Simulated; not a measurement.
# Pt4Dy2Si4, PBE: a self-consistent calculation at fixed positions

Program: an electronic-structure code (development build), plane waves with its own PAW datasets. The cell matches entry 1525173 of the Crystallography Open Database, at 1.026 times its volume per atom.

## Input

Lengths are in Å, energies in eV and positions fractional. Keys for the starting density, mixing and convergence are left out.

```yaml
crystal:
  lattice:
    - [-4.18716503, 4.18716503, 9.89308501]
    - [2.09358252, -2.09358252, 4.94654251]
    - [2.09358252, 2.09358252, -4.94654251]
  atoms:
    - { symbol: Pt, position: [0.375, 0.25, 0.5] }
    - { symbol: Pt, position: [0.875, 0.25, 0.5] }
    - { symbol: Pt, position: [0.125, 0.75, 0.5] }
    - { symbol: Pt, position: [0.625, 0.75, 0.5] }
    - { symbol: Dy, position: [0.0, 0.0, 0.0], spin: 5.0 }
    - { symbol: Dy, position: [0.5, 0.0, 0.0], spin: -5.0 }
    - { symbol: Si, position: [0.1875, 0.375, 0.0] }
    - { symbol: Si, position: [0.6875, 0.375, 0.0] }
    - { symbol: Si, position: [0.3125, 0.625, 0.0] }
    - { symbol: Si, position: [0.8125, 0.625, 0.0] }
kpoints:
  mp_grid: { grid: [3, 5, 6], shift: [0.0, 0.5, 0.5] }
magnetization:
  spin_polarized: true
scf:
  occupations: { method: fermi_dirac, width: 0.0466 }
hamiltonian:
  pseudopotentials: { kind: paw }
  xc: pbe
basis:
  ecutwfc: 420
```

## Result

- Free energy: -73855.8904 eV per cell, -7385.5890 eV per atom (its zero depends on the PAW datasets)
- Energy extrapolated to zero smearing: -73855.8339 eV per cell
- Valence electrons: 128
- k-points at the start of the run: 45
- Spin: collinear
- Total spin moment of the cell: about 0.0 μB

Electrons near each atom are the smooth valence density's integral over a sphere (radii in Å: Pt 1.40, Dy 1.40, Si 1.40). The spheres may overlap, only waves up to 11 Å⁻¹ are summed, and the values aren't ionic charges. The spin moments are the program's own, from other spheres that don't overlap.

| Atom | Electrons | Spin moment, μB |
|---|---|---|
| Pt 1 | 17.27 | -0.01 |
| Pt 2 | 17.27 | 0.01 |
| Pt 3 | 17.27 | 0.01 |
| Pt 4 | 17.27 | -0.01 |
| Dy 5 | 17.78 | 4.65 |
| Dy 6 | 17.78 | -4.65 |
| Si 7 | 3.84 | 0.00 |
| Si 8 | 3.84 | 0.00 |
| Si 9 | 3.84 | 0.00 |
| Si 10 | 3.84 | 0.00 |

Long-wave Fourier components of the smooth valence density, as its integral over the cell times exp(-iG·r), in electrons:

| h k l | d, Å | Re | Im |
|---|---|---|---|
| 2 1 -1 | 4.947 | -26.4 | 0.00 |
| 2 0 -1 | 3.856 | 24.1 | 0.00 |
| 0 1 0 | 3.856 | 24.1 | 0.00 |
| 0 1 -1 | 3.856 | 24.1 | 0.00 |
| 2 0 0 | 3.856 | 24.1 | 0.00 |
| 2 -1 0 | 2.961 | -14.0 | 0.00 |
| 0 0 1 | 2.961 | -14.0 | 0.00 |
| 2 2 -2 | 2.591 | 24.1 | 0.00 |
| 4 1 -2 | 2.591 | 24.2 | 0.00 |
| 2 2 -1 | 2.591 | 24.1 | 0.00 |
| 4 1 -1 | 2.591 | 24.1 | 0.00 |
| 2 1 -2 | 2.541 | 58.3 | 0.00 |
| 0 2 -1 | 2.541 | 58.3 | 0.00 |
| 4 0 -1 | 2.541 | 58.3 | 0.00 |

This state isn't known to be the ground state. An open f shell has many self-consistent states, and a run often ends in a higher one.
